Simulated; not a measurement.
# Be2, r2SCAN: a self-consistent calculation at fixed positions

Program: an electronic-structure code (development build), plane waves with its own PAW datasets. The cell is a crystal's, with a point defect. It was generated, and needn't be a real material.

## Input

Lengths are in Å, energies in eV and positions fractional. Keys for the starting density, mixing and convergence are left out.

```yaml
crystal:
  lattice:
    - [0.023825, 2.200617, 2.194403]
    - [2.205944, 0.094732, 2.123496]
    - [2.260673, 2.184438, 0.040003]
  atoms:
    - { symbol: Be, position: [0.336583, 0.233039, 0.26171] }
    - { symbol: Be, position: [0.692083, 0.786727, 0.837299] }
kpoints:
  mp_grid: { grid: [7, 7, 7], shift: [0.0, 0.5, 0.0] }
magnetization:
  spin_polarized: false
scf:
  occupations: { method: fermi_dirac }
  lower_state_search: "off"
hamiltonian:
  pseudopotentials: { kind: paw }
  xc: r2scan
basis:
  ecutwfc: 500
```

## Result

- Free energy: -184.1512 eV per cell, -92.0756 eV per atom (its zero depends on the PAW datasets)
- Energy extrapolated to zero smearing: -184.1401 eV per cell
- Valence electrons: 4
- k-points at the start of the run: 172
- Spin: not polarised

Electrons near each atom are the smooth valence density's integral over a sphere (radii in Å: Be 1.31). The spheres may overlap, only waves up to 11 Å⁻¹ are summed, and the values aren't ionic charges.

| Atom | Electrons |
|---|---|
| Be 1 | 2.00 |
| Be 2 | 2.00 |

Long-wave Fourier components of the smooth valence density, as its integral over the cell times exp(-iG·r), in electrons:

| h k l | d, Å | Re | Im |
|---|---|---|---|
| 1 1 1 | 2.564 | 0.05 | -0.02 |
| 1 0 0 | 2.528 | -0.35 | 0.03 |
| 0 0 1 | 2.499 | 0.17 | -0.05 |
| 0 1 0 | 2.417 | 0.10 | -0.01 |
| 0 1 1 | 2.220 | -0.17 | 0.07 |
| 1 0 1 | 2.142 | -0.08 | 0.03 |
| 1 1 0 | 2.137 | -0.06 | 0.01 |
| 1 1 2 | 1.570 | -0.10 | 0.09 |
| 2 1 1 | 1.554 | -0.11 | 0.07 |
| 1 0 -1 | 1.552 | -0.11 | -0.02 |
| 1 2 1 | 1.528 | -0.11 | 0.06 |
| 1 -1 0 | 1.514 | -0.10 | 0.00 |
| 0 1 -1 | 1.475 | -0.11 | -0.03 |
| 1 2 2 | 1.344 | -0.03 | 0.04 |

This state isn't known to be the ground state.
